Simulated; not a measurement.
# B2Ir3Lu, a composed functional: a self-consistent calculation at fixed positions

Program: an electronic-structure code (development build), plane waves with its own PAW datasets. The cell is a known structure type with other elements put in, at an estimated volume. It was generated, and needn't be a real material.

## Input

Lengths are in Å, energies in eV and positions fractional. Keys for the starting density, mixing and convergence are left out.

```yaml
crystal:
  lattice:
    - [5.421797, 0.0, 0.0]
    - [-2.710898, 4.695415, 0.0]
    - [0.0, 0.0, 3.04535]
  atoms:
    - { symbol: B, position: [0.3333, 0.6667, 0.0] }
    - { symbol: B, position: [0.6666, 0.3333, 0.0] }
    - { symbol: Ir, position: [0.5, 0.0, 0.5] }
    - { symbol: Ir, position: [0.5, 0.5, 0.5] }
    - { symbol: Ir, position: [0.0, 0.5, 0.5] }
    - { symbol: Lu, position: [0.0, 0.0, 0.0] }
kpoints:
  mp_grid: { grid: [4, 4, 6], shift: [0.0, 0.0, 0.5] }
magnetization:
  spin_polarized: false
scf:
  occupations: { method: gaussian, width: 0.0689 }
  lower_state_search: "off"
hamiltonian:
  pseudopotentials: { kind: paw }
  xc: { exchange: { pbe: 0.8, rpw86: 0.2 }, correlation: lyp }
basis:
  ecutwfc: 420
```

## Result

- Free energy: -50860.7385 eV per cell, -8476.7898 eV per atom (its zero depends on the PAW datasets)
- Energy extrapolated to zero smearing: -50860.7356 eV per cell
- Valence electrons: 82
- k-points at the start of the run: 21
- Spin: not polarised

Electrons near each atom are the smooth valence density's integral over a sphere (radii in Å: B 1.15, Ir 1.40, Lu 1.40). The spheres may overlap, only waves up to 11 Å⁻¹ are summed, and the values aren't ionic charges.

| Atom | Electrons |
|---|---|
| B 1 | 3.33 |
| B 2 | 3.33 |
| Ir 3 | 16.45 |
| Ir 4 | 16.45 |
| Ir 5 | 16.45 |
| Lu 6 | 22.96 |

Long-wave Fourier components of the smooth valence density, as the integral over the cell of the density times exp(-iG·r), in electrons:

| h k l | d, Å | Re | Im |
|---|---|---|---|
| 0 1 0 | 4.695 | 5.27 | 0.00 |
| 1 -1 0 | 4.695 | 5.27 | 0.00 |
| 1 0 0 | 4.695 | 5.27 | 0.00 |
| 0 0 1 | 3.045 | -10.2 | 0.00 |
| 1 1 0 | 2.711 | 9.32 | 0.00 |
| 1 -2 0 | 2.711 | 9.32 | 0.00 |
| 2 -1 0 | 2.711 | 9.32 | 0.00 |
| 0 1 1 | 2.555 | 22.7 | 0.00 |
| 0 1 -1 | 2.555 | 22.7 | 0.00 |
| 1 0 1 | 2.555 | 22.7 | 0.00 |
| 1 0 -1 | 2.555 | 22.7 | 0.00 |
| 1 -1 1 | 2.555 | 22.7 | 0.00 |
| 1 -1 -1 | 2.555 | 22.7 | 0.00 |
| 0 2 0 | 2.348 | 35.7 | 0.00 |

This state isn't known to be the ground state.
